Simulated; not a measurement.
# O8Mg2Na4Si2, a composed functional: a self-consistent calculation at fixed positions

Program: an electronic-structure code (development build), plane waves with its own PAW datasets. The cell matches entry 2106243 of the Crystallography Open Database, at 0.999 times its volume per atom.

## Input

Lengths are in Å, energies in eV and positions fractional. Keys for the starting density, mixing and convergence are left out.

```yaml
crystal:
  lattice:
    - [7.01352512, 0.0, 0.0]
    - [0.0, 5.48284701, 0.0]
    - [0.00274942, 0.0, 5.2588941]
  atoms:
    - { symbol: O, position: [0.71678, 0.60026, 0.43548] }
    - { symbol: O, position: [0.21678, 0.39974, 0.93548] }
    - { symbol: O, position: [0.27791, 0.71452, 0.31204] }
    - { symbol: O, position: [0.77791, 0.28548, 0.81204] }
    - { symbol: Mg, position: [0.0, 0.18612, 0.0] }
    - { symbol: Mg, position: [0.5, 0.81388, 0.5] }
    - { symbol: O, position: [0.93827, 0.21182, 0.36245] }
    - { symbol: O, position: [0.43827, 0.78818, 0.86245] }
    - { symbol: O, position: [0.55832, 0.15553, 0.42645] }
    - { symbol: O, position: [0.05832, 0.84447, 0.92645] }
    - { symbol: Na, position: [0.49469, 0.18565, 0.98922] }
    - { symbol: Na, position: [0.99469, 0.81435, 0.48922] }
    - { symbol: Na, position: [0.7499, 0.6718, 0.98468] }
    - { symbol: Na, position: [0.2499, 0.3282, 0.48468] }
    - { symbol: Si, position: [0.24768, 0.68748, 0.00561] }
    - { symbol: Si, position: [0.74768, 0.31252, 0.50561] }
kpoints:
  mp_grid: { grid: [3, 4, 4], shift: [0.5, 0.0, 0.5] }
magnetization:
  spin_polarized: false
scf:
  occupations: { method: fermi_dirac }
  lower_state_search: "off"
hamiltonian:
  pseudopotentials: { kind: paw }
  xc: { exchange: { pbe: 0.84, slater: 0.16 }, correlation: lda }
basis:
  ecutwfc: 420
```

## Result

- Free energy: -15718.1868 eV per cell, -982.3867 eV per atom (its zero depends on the PAW datasets)
- Energy extrapolated to zero smearing: -15718.1868 eV per cell
- Valence electrons: 112
- k-points at the start of the run: 18
- Spin: not polarised

Electrons near each atom are the smooth valence density's integral over a sphere (radii in Å: O 0.95, Mg 1.40, Na 1.40, Si 1.40). The spheres may overlap, only waves up to 11 Å⁻¹ are summed, and the values aren't ionic charges.

| Atom | Electrons |
|---|---|
| O 1 | 5.88 |
| O 2 | 5.88 |
| O 3 | 5.89 |
| O 4 | 5.89 |
| Mg 5 | 9.95 |
| Mg 6 | 9.95 |
| O 7 | 5.88 |
| O 8 | 5.88 |
| O 9 | 5.87 |
| O 10 | 5.87 |
| Na 11 | 8.47 |
| Na 12 | 8.47 |
| Na 13 | 8.38 |
| Na 14 | 8.38 |
| Si 15 | 7.24 |
| Si 16 | 7.24 |

Long-wave Fourier components of the smooth valence density, as its integral over the cell times exp(-iG·r), in electrons:

| h k l | d, Å | Re | Im |
|---|---|---|---|
| 0 1 0 | 5.483 | 0.92 | 0.00 |
| 1 1 0 | 4.320 | 1.21 | -5.55 |
| 1 -1 0 | 4.320 | -1.21 | 5.55 |
| 1 0 1 | 4.208 | 4.09 | -2.56 |
| 1 0 -1 | 4.206 | 8.86 | 0.47 |
| 0 1 1 | 3.795 | 0.07 | -7.28 |
| 0 1 -1 | 3.795 | -0.07 | -7.28 |
| 2 0 0 | 3.507 | 8.53 | 0.57 |
| 1 1 1 | 3.338 | 3.02 | -2.59 |
| 1 -1 1 | 3.338 | 3.02 | -2.59 |
| 1 1 -1 | 3.337 | 0.66 | -1.08 |
| 1 -1 -1 | 3.337 | 0.66 | -1.08 |
| 2 1 0 | 2.954 | 31.8 | 0.79 |
| 2 -1 0 | 2.954 | 31.8 | 0.79 |

This state isn't known to be the ground state.
